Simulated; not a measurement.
# Sb4As2S4, a composed functional: a self-consistent calculation at fixed positions

Program: an electronic-structure code (development build), plane waves with its own PAW datasets. The cell is a known structure type with other elements put in, at an estimated volume, with no exact symmetry. It was generated, and needn't be a real material.

## Input

Lengths are in Å, energies in eV and positions fractional. Keys for the starting density, mixing and convergence are left out.

```yaml
crystal:
  lattice:
    - [-0.05061658, 4.00059109, 0.09451806]
    - [5.4963498, -2.06901678, 0.02254953]
    - [-0.22002732, 1.73119868, -10.90559657]
  atoms:
    - { symbol: Sb, position: [0.836874, 0.740842, 0.813154] }
    - { symbol: Sb, position: [0.078959, 0.25018, 0.168729] }
    - { symbol: Sb, position: [0.819583, 0.213106, 0.575764] }
    - { symbol: Sb, position: [0.233168, 0.691764, 0.382979] }
    - { symbol: As, position: [0.295519, 0.747953, 0.986956] }
    - { symbol: As, position: [0.544314, 0.221742, 0.022797] }
    - { symbol: S, position: [0.218189, 0.203895, 0.792571] }
    - { symbol: S, position: [0.886058, 0.844728, 0.257978] }
    - { symbol: S, position: [0.600926, 0.801477, 0.610183] }
    - { symbol: S, position: [0.454088, 0.305488, 0.413924] }
kpoints:
  mp_grid: { grid: [5, 4, 2], shift: [0.0, 0.0, 0.5] }
magnetization:
  spin_polarized: false
scf:
  occupations: { method: fermi_dirac }
  lower_state_search: "off"
hamiltonian:
  pseudopotentials: { kind: paw }
  xc:
    exchange: { pbe: { weight: 1.0, kappa: 0.693, mu: 0.2486 } }
    correlation: { pbe: { weight: 1.0, beta: 0.0474 } }
basis:
  ecutwfc: 420
```

## Result

- Free energy: -39441.9125 eV per cell, -3944.1912 eV per atom (its zero depends on the PAW datasets)
- Energy extrapolated to zero smearing: -39441.8856 eV per cell
- Valence electrons: 114
- k-points at the start of the run: 20
- Spin: not polarised

Electrons near each atom are the smooth valence density's integral over a sphere (radii in Å: Sb 1.40, As 1.40, S 1.32). The spheres may overlap, only waves up to 11 Å⁻¹ are summed, and the values aren't ionic charges.

| Atom | Electrons |
|---|---|
| Sb 1 | 12.99 |
| Sb 2 | 13.22 |
| Sb 3 | 13.02 |
| Sb 4 | 12.90 |
| As 5 | 13.89 |
| As 6 | 14.09 |
| S 7 | 5.17 |
| S 8 | 5.38 |
| S 9 | 5.40 |
| S 10 | 5.26 |

Long-wave Fourier components of the smooth valence density, as its integral over the cell times exp(-iG·r), in electrons:

| h k l | d, Å | Re | Im |
|---|---|---|---|
| 0 0 1 | 10.940 | 10.0 | -2.63 |
| 0 0 2 | 5.470 | 12.9 | 1.31 |
| 0 1 0 | 5.468 | 3.63 | -0.95 |
| 0 1 -1 | 4.953 | 11.4 | -3.47 |
| 0 1 1 | 4.830 | -5.51 | 3.73 |
| 0 1 -2 | 3.929 | 31.7 | 1.07 |
| 0 1 2 | 3.808 | -31.4 | -15.2 |
| 1 -1 0 | 3.752 | -10.4 | 4.67 |
| 1 -1 1 | 3.708 | 8.73 | -6.50 |
| 1 0 0 | 3.704 | 2.91 | -4.80 |
| 0 0 3 | 3.647 | 5.88 | -2.86 |
| 1 0 1 | 3.635 | -25.1 | -11.4 |
| 1 -1 -1 | 3.409 | -3.80 | -17.2 |
| 1 0 -1 | 3.393 | 10.4 | -6.50 |

This state isn't known to be the ground state.
